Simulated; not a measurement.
# Na2As4In2K4, a composed functional: a self-consistent calculation at fixed positions

Program: an electronic-structure code (development build), plane waves with its own PAW datasets. The cell is strained, with displaced atoms. It was generated, and needn't be a real material.

## Input

Lengths are in Å, energies in eV and positions fractional. Keys for the starting density, mixing and convergence are left out.

```yaml
crystal:
  lattice:
    - [-0.024289, -0.043923, 6.8666]
    - [6.769018, 0.072276, -0.024246]
    - [3.478249, 7.944328, -3.494923]
  atoms:
    - { symbol: Na, position: [0.237695, 0.008183, 0.988366] }
    - { symbol: Na, position: [0.752435, 0.998434, 0.991642] }
    - { symbol: As, position: [0.595096, 0.621831, 0.20312] }
    - { symbol: As, position: [0.383903, 0.390409, 0.800032] }
    - { symbol: As, position: [0.922981, 0.828953, 0.803323] }
    - { symbol: As, position: [0.122601, 0.164083, 0.223752] }
    - { symbol: In, position: [0.76758, 0.497622, 0.000325] }
    - { symbol: In, position: [0.258459, 0.485491, 0.006874] }
    - { symbol: K, position: [0.821559, 0.441281, 0.653569] }
    - { symbol: K, position: [0.170844, 0.570369, 0.354257] }
    - { symbol: K, position: [0.682177, 0.070198, 0.356868] }
    - { symbol: K, position: [0.333183, 0.940192, 0.64884] }
kpoints:
  mp_grid: { grid: [3, 3, 3], shift: [0.5, 0.0, 0.5] }
magnetization:
  spin_polarized: false
scf:
  occupations: { method: fermi_dirac }
  lower_state_search: "off"
hamiltonian:
  pseudopotentials: { kind: paw }
  xc: { exchange: r2scan, correlation: pbe }
basis:
  ecutwfc: 500
```

## Result

- Free energy: -39834.5221 eV per cell, -3319.5435 eV per atom (its zero depends on the PAW datasets)
- Energy extrapolated to zero smearing: -39834.5220 eV per cell
- Valence electrons: 140
- k-points at the start of the run: 14
- Spin: not polarised

Electrons near each atom are the smooth valence density's integral over a sphere (radii in Å: Na 1.40, As 1.40, In 1.40, K 1.40). The spheres may overlap, only waves up to 11 Å⁻¹ are summed, and the values aren't ionic charges.

| Atom | Electrons |
|---|---|
| Na 1 | 8.32 |
| Na 2 | 8.28 |
| As 3 | 13.99 |
| As 4 | 14.04 |
| As 5 | 14.05 |
| As 6 | 14.01 |
| In 7 | 11.30 |
| In 8 | 11.39 |
| K 9 | 7.83 |
| K 10 | 7.83 |
| K 11 | 7.83 |
| K 12 | 7.83 |

Long-wave Fourier components of the smooth valence density, as the integral over the cell of the density times exp(-iG·r), in electrons:

| h k l | d, Å | Re | Im |
|---|---|---|---|
| 0 0 1 | 7.884 | 36.8 | 0.20 |
| 1 0 -1 | 6.324 | 0.48 | -2.51 |
| 0 1 1 | 6.267 | -14.7 | 0.61 |
| 1 0 0 | 6.266 | 1.79 | -4.13 |
| 0 1 0 | 6.173 | -12.8 | -0.33 |
| 1 -1 -1 | 4.837 | 1.14 | 0.96 |
| 1 1 0 | 4.803 | -1.11 | 0.60 |
| 1 0 -2 | 4.199 | -1.67 | -0.83 |
| 0 1 2 | 4.194 | 0.41 | 2.99 |
| 1 -1 -2 | 4.167 | -23.8 | -1.33 |
| 1 0 1 | 4.149 | 0.72 | 1.73 |
| 1 1 1 | 4.113 | -24.3 | 3.13 |
| 0 1 -1 | 4.110 | -1.38 | 0.43 |
| 1 1 -1 | 4.091 | 25.9 | 0.56 |

This state isn't known to be the ground state.
